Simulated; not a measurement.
# C4O4, r2SCAN: a self-consistent calculation at fixed positions

Program: an electronic-structure code (development build), plane waves with its own PAW datasets. The cell is strained, with displaced atoms. It was generated, and needn't be a real material.

## Input

Lengths are in Å, energies in eV and positions fractional. Keys for the starting density, mixing and convergence are left out.

```yaml
crystal:
  lattice:
    - [5.53626906, -0.12788391, -0.08355417]
    - [-0.12788391, 5.41058229, -0.05158629]
    - [-0.08355417, -0.05158629, 5.51699749]
  atoms:
    - { symbol: C, position: [0.96037939, 0.95672431, 0.95811616] }
    - { symbol: C, position: [0.5389154, 0.04392263, 0.45917837] }
    - { symbol: C, position: [0.45845504, 0.5445374, 0.04118175] }
    - { symbol: C, position: [0.04253938, 0.45778083, 0.54529307] }
    - { symbol: O, position: [0.06659616, 0.0648884, 0.06500947] }
    - { symbol: O, position: [0.43368048, 0.93397526, 0.56443047] }
    - { symbol: O, position: [0.56839145, 0.43385952, 0.93539359] }
    - { symbol: O, position: [0.92960478, 0.56494018, 0.43874572] }
kpoints:
  mp_grid: { grid: [3, 4, 3], shift: [0.0, 0.0, 0.0] }
magnetization:
  spin_polarized: false
scf:
  occupations: { method: tetrahedron }
  lower_state_search: "off"
hamiltonian:
  pseudopotentials: { kind: paw }
  xc: r2scan
basis:
  ecutwfc: 500
```

## Result

- Free energy: -3269.9683 eV per cell, -408.7460 eV per atom (its zero depends on the PAW datasets)
- Valence electrons: 40
- k-points at the start of the run: 19
- Spin: not polarised

Electrons near each atom are the smooth valence density's integral over a sphere (radii in Å: C 1.06, O 0.95). The spheres may overlap, only waves up to 11 Å⁻¹ are summed, and the values aren't ionic charges.

| Atom | Electrons |
|---|---|
| C 1 | 5.64 |
| C 2 | 5.44 |
| C 3 | 5.19 |
| C 4 | 5.23 |
| O 5 | 6.33 |
| O 6 | 6.26 |
| O 7 | 6.17 |
| O 8 | 6.19 |

Long-wave Fourier components of the smooth valence density, as its integral over the cell times exp(-iG·r), in electrons:

| h k l | d, Å | Re | Im |
|---|---|---|---|
| 1 0 0 | 5.530 | -0.04 | 0.10 |
| 0 0 1 | 5.514 | -0.03 | 0.20 |
| 0 1 0 | 5.405 | 0.01 | 0.04 |
| 1 0 -1 | 3.966 | 0.12 | 4.00 |
| 1 -1 0 | 3.960 | 0.02 | -4.66 |
| 0 1 -1 | 3.899 | 0.11 | -4.07 |
| 1 0 1 | 3.846 | 0.09 | -4.07 |
| 0 1 1 | 3.822 | 0.01 | -4.35 |
| 1 1 0 | 3.777 | 0.02 | -4.58 |
| 1 -1 -1 | 3.228 | 22.2 | 1.02 |
| 1 -1 1 | 3.205 | 22.1 | -0.92 |
| 1 1 -1 | 3.169 | 22.2 | -0.65 |
| 1 1 1 | 3.067 | 21.5 | 0.76 |
| 2 0 0 | 2.765 | 17.6 | 0.05 |

This state isn't known to be the ground state.
